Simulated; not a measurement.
# KPbSe2O8Na4Cd2Sn2, PBE: a self-consistent calculation at fixed positions

Program: an electronic-structure code (development build), plane waves with its own PAW datasets. The cell is a stack of two films. It was generated, and needn't be a real material.

## Input

Lengths are in Å, energies in eV and positions fractional. Keys for the starting density, mixing and convergence are left out.

```yaml
crystal:
  lattice:
    - [4.90579, -0.036259, 0.00614]
    - [-2.421492, -4.232477, -0.034243]
    - [0.02365, 0.138648, 19.051012]
  atoms:
    - { symbol: K, position: [0.993879, 0.263602, 0.382027] }
    - { symbol: Pb, position: [0.999044, 0.280977, 0.162617] }
    - { symbol: Se, position: [0.641488, 0.584898, 0.053828] }
    - { symbol: Se, position: [0.324337, 0.932177, 0.292233] }
    - { symbol: O, position: [0.637478, 0.603311, 0.387633] }
    - { symbol: O, position: [0.302697, 0.936149, 0.380185] }
    - { symbol: O, position: [0.992574, 0.93378, 0.083086] }
    - { symbol: O, position: [0.699154, 0.305461, 0.093197] }
    - { symbol: O, position: [0.34411, 0.598208, 0.087578] }
    - { symbol: O, position: [0.016598, 0.959249, 0.246257] }
    - { symbol: O, position: [0.333851, 0.638288, 0.243926] }
    - { symbol: O, position: [0.65869, 0.274451, 0.245822] }
    - { symbol: Na, position: [0.754026, 0.066971, 0.85376] }
    - { symbol: Na, position: [0.419177, 0.402406, 0.591887] }
    - { symbol: Na, position: [0.781414, 0.063817, 0.682062] }
    - { symbol: Na, position: [0.404654, 0.388359, 0.945237] }
    - { symbol: Cd, position: [0.099847, 0.732316, 0.773621] }
    - { symbol: Cd, position: [0.093618, 0.754737, 0.503833] }
    - { symbol: Sn, position: [0.725902, 0.04445, 0.511768] }
    - { symbol: Sn, position: [0.4052, 0.401964, 0.776324] }
kpoints:
  mp_grid: { grid: [4, 4, 1], shift: [0.5, 0.0, 0.5] }
magnetization:
  spin_polarized: false
scf:
  occupations: { method: fermi_dirac }
  lower_state_search: "off"
hamiltonian:
  pseudopotentials: { kind: paw }
  xc: pbe
basis:
  ecutwfc: 420
```

## Result

- Free energy: -63409.7043 eV per cell, -3170.4852 eV per atom (its zero depends on the PAW datasets)
- Energy extrapolated to zero smearing: -63409.5542 eV per cell
- Valence electrons: 207
- k-points at the start of the run: 8
- Spin: not polarised

Electrons near each atom are the smooth valence density's integral over a sphere (radii in Å: K 1.40, Pb 1.40, Se 1.40, O 0.95, Na 1.40, Cd 1.40, Sn 1.40). The spheres may overlap, only waves up to 11 Å⁻¹ are summed, and the values aren't ionic charges.

| Atom | Electrons |
|---|---|
| K 1 | 7.95 |
| Pb 2 | 12.11 |
| Se 3 | 16.90 |
| Se 4 | 16.72 |
| O 5 | 5.30 |
| O 6 | 5.68 |
| O 7 | 5.63 |
| O 8 | 5.80 |
| O 9 | 5.83 |
| O 10 | 5.60 |
| O 11 | 5.68 |
| O 12 | 5.53 |
| Na 13 | 8.30 |
| Na 14 | 8.29 |
| Na 15 | 8.28 |
| Na 16 | 8.43 |
| Cd 17 | 18.80 |
| Cd 18 | 18.76 |
| Sn 19 | 12.27 |
| Sn 20 | 12.34 |

Long-wave Fourier components of the smooth valence density, as its integral over the cell times exp(-iG·r), in electrons:

| h k l | d, Å | Re | Im |
|---|---|---|---|
| 0 0 1 | 19.049 | -7.47 | -15.8 |
| 0 0 2 | 9.525 | -11.3 | -3.67 |
| 0 0 3 | 6.350 | -23.5 | -25.7 |
| 0 0 4 | 4.762 | 30.9 | -39.1 |
| 1 0 0 | 4.276 | 3.09 | -8.88 |
| 0 1 0 | 4.250 | 0.24 | 9.46 |
| 1 -1 0 | 4.222 | -1.76 | -5.46 |
| 1 0 -1 | 4.177 | -10.6 | 10.6 |
| 1 0 1 | 4.168 | -16.0 | 9.40 |
| 0 1 -1 | 4.161 | -23.0 | -3.44 |
| 0 1 1 | 4.135 | -28.6 | -21.3 |
| 1 -1 1 | 4.130 | 24.6 | 14.6 |
| 1 -1 -1 | 4.113 | 25.1 | -3.67 |
| 1 0 -2 | 3.908 | -21.8 | 25.2 |

This state isn't known to be the ground state.
